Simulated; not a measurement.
# O2Al2B2, PBEsol: a self-consistent calculation at fixed positions

Program: an electronic-structure code (development build), plane waves with its own PAW datasets. The cell is a known structure type with other elements put in, at an estimated volume. It was generated, and needn't be a real material.

## Input

Lengths are in Å, energies in eV and positions fractional. Keys for the starting density, mixing and convergence are left out.

```yaml
crystal:
  lattice:
    - [2.91367, 0.0, 0.0]
    - [1.456835, -6.32765, 0.0]
    - [0.0, 0.0, -2.823028]
  atoms:
    - { symbol: O, position: [0.91002, 0.17996, 0.75] }
    - { symbol: O, position: [0.08998, 0.82004, 0.25] }
    - { symbol: Al, position: [0.30058, 0.39884, 0.25] }
    - { symbol: Al, position: [0.69942, 0.60116, 0.75] }
    - { symbol: B, position: [0.4645, 0.071, 0.25] }
    - { symbol: B, position: [0.5355, 0.929, 0.75] }
kpoints:
  mp_grid: { grid: [6, 3, 6], shift: [0.0, 0.0, 0.5] }
magnetization:
  spin_polarized: false
scf:
  occupations: { method: fermi_dirac }
  lower_state_search: "off"
hamiltonian:
  pseudopotentials: { kind: paw }
  xc: pbesol
basis:
  ecutwfc: 420
```

## Result

- Free energy: -2466.7272 eV per cell, -411.1212 eV per atom (its zero depends on the PAW datasets)
- Energy extrapolated to zero smearing: -2466.6878 eV per cell
- Valence electrons: 24
- k-points at the start of the run: 30
- Spin: not polarised

Electrons near each atom are the smooth valence density's integral over a sphere (radii in Å: O 0.95, Al 1.40, B 1.15). The spheres may overlap, only waves up to 11 Å⁻¹ are summed, and the values aren't ionic charges.

| Atom | Electrons |
|---|---|
| O 1 | 5.49 |
| O 2 | 5.49 |
| Al 3 | 2.75 |
| Al 4 | 2.75 |
| B 5 | 3.06 |
| B 6 | 3.06 |

Long-wave Fourier components of the smooth valence density, as its integral over the cell times exp(-iG·r), in electrons:

| h k l | d, Å | Re | Im |
|---|---|---|---|
| 0 1 0 | 6.328 | 5.86 | 0.00 |
| 0 2 0 | 3.164 | -3.35 | 0.00 |
| 1 0 0 | 2.839 | 4.34 | 0.00 |
| 1 1 0 | 2.839 | 4.34 | 0.00 |
| 0 1 1 | 2.578 | 6.03 | 0.00 |
| 0 1 -1 | 2.578 | -6.03 | 0.00 |
| 1 -1 0 | 2.397 | -2.27 | 0.00 |
| 1 2 0 | 2.397 | -2.27 | 0.00 |
| 0 3 0 | 2.109 | -6.05 | 0.00 |
| 0 2 1 | 2.106 | 3.93 | 0.00 |
| 0 2 -1 | 2.106 | -3.93 | 0.00 |
| 1 0 1 | 2.002 | -3.11 | 0.00 |
| 1 0 -1 | 2.002 | 3.11 | 0.00 |
| 1 1 1 | 2.002 | 3.11 | 0.00 |

This state isn't known to be the ground state.
